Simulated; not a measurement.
# Ru2Zn6, PBE: a self-consistent calculation at fixed positions

Program: an electronic-structure code (development build), plane waves with its own PAW datasets. The cell is strained, with displaced atoms. It was generated, and needn't be a real material.

## Input

Lengths are in Å, energies in eV and positions fractional. Keys for the starting density, mixing and convergence are left out.

```yaml
crystal:
  lattice:
    - [0.003533, 3.856573, -0.04815]
    - [3.82183, 0.003533, -0.025106]
    - [1.964475, 2.029388, -7.921423]
  atoms:
    - { symbol: Ru, position: [0.152085, 0.118754, 0.765539] }
    - { symbol: Ru, position: [0.930665, 0.872173, 0.2254] }
    - { symbol: Zn, position: [0.485633, 0.982711, 0.004305] }
    - { symbol: Zn, position: [0.992068, 0.492194, 0.008858] }
    - { symbol: Zn, position: [0.773176, 0.260573, 0.498419] }
    - { symbol: Zn, position: [0.24232, 0.764876, 0.516259] }
    - { symbol: Zn, position: [0.653818, 0.620712, 0.737252] }
    - { symbol: Zn, position: [0.40125, 0.34354, 0.267237] }
kpoints:
  mp_grid: { grid: [5, 5, 3], shift: [0.0, 0.0, 0.5] }
magnetization:
  spin_polarized: false
scf:
  occupations: { method: fermi_dirac }
  lower_state_search: "off"
hamiltonian:
  pseudopotentials: { kind: paw }
  xc: pbe
basis:
  ecutwfc: 420
```

## Result

- Free energy: -31672.2055 eV per cell, -3959.0257 eV per atom (its zero depends on the PAW datasets)
- Energy extrapolated to zero smearing: -31672.1396 eV per cell
- Valence electrons: 104
- k-points at the start of the run: 38
- Spin: not polarised

Electrons near each atom are the smooth valence density's integral over a sphere (radii in Å: Ru 1.40, Zn 1.40). The spheres may overlap, only waves up to 11 Å⁻¹ are summed, and the values aren't ionic charges.

| Atom | Electrons |
|---|---|
| Ru 1 | 15.06 |
| Ru 2 | 15.12 |
| Zn 3 | 11.56 |
| Zn 4 | 11.55 |
| Zn 5 | 11.41 |
| Zn 6 | 11.45 |
| Zn 7 | 11.45 |
| Zn 8 | 11.41 |

Long-wave Fourier components of the smooth valence density, as the integral over the cell of the density times exp(-iG·r), in electrons:

| h k l | d, Å | Re | Im |
|---|---|---|---|
| 0 0 1 | 7.882 | 1.63 | 0.24 |
| 0 0 2 | 3.941 | -3.70 | -4.14 |
| 1 0 1 | 3.767 | 3.82 | -2.23 |
| 0 1 1 | 3.725 | 3.59 | 0.73 |
| 1 0 0 | 3.724 | 5.93 | -2.76 |
| 0 1 0 | 3.703 | 4.59 | -0.35 |
| 1 0 2 | 3.147 | 2.15 | -1.28 |
| 0 1 2 | 3.110 | 5.15 | 0.86 |
| 1 0 -1 | 3.072 | 0.30 | 0.86 |
| 0 1 -1 | 3.072 | 2.70 | 2.03 |
| 1 1 1 | 2.716 | 1.49 | -3.67 |
| 1 -1 0 | 2.712 | 0.15 | -9.80 |
| 0 0 3 | 2.627 | -1.65 | -0.54 |
| 1 1 2 | 2.590 | 0.67 | -4.71 |

This state isn't known to be the ground state.
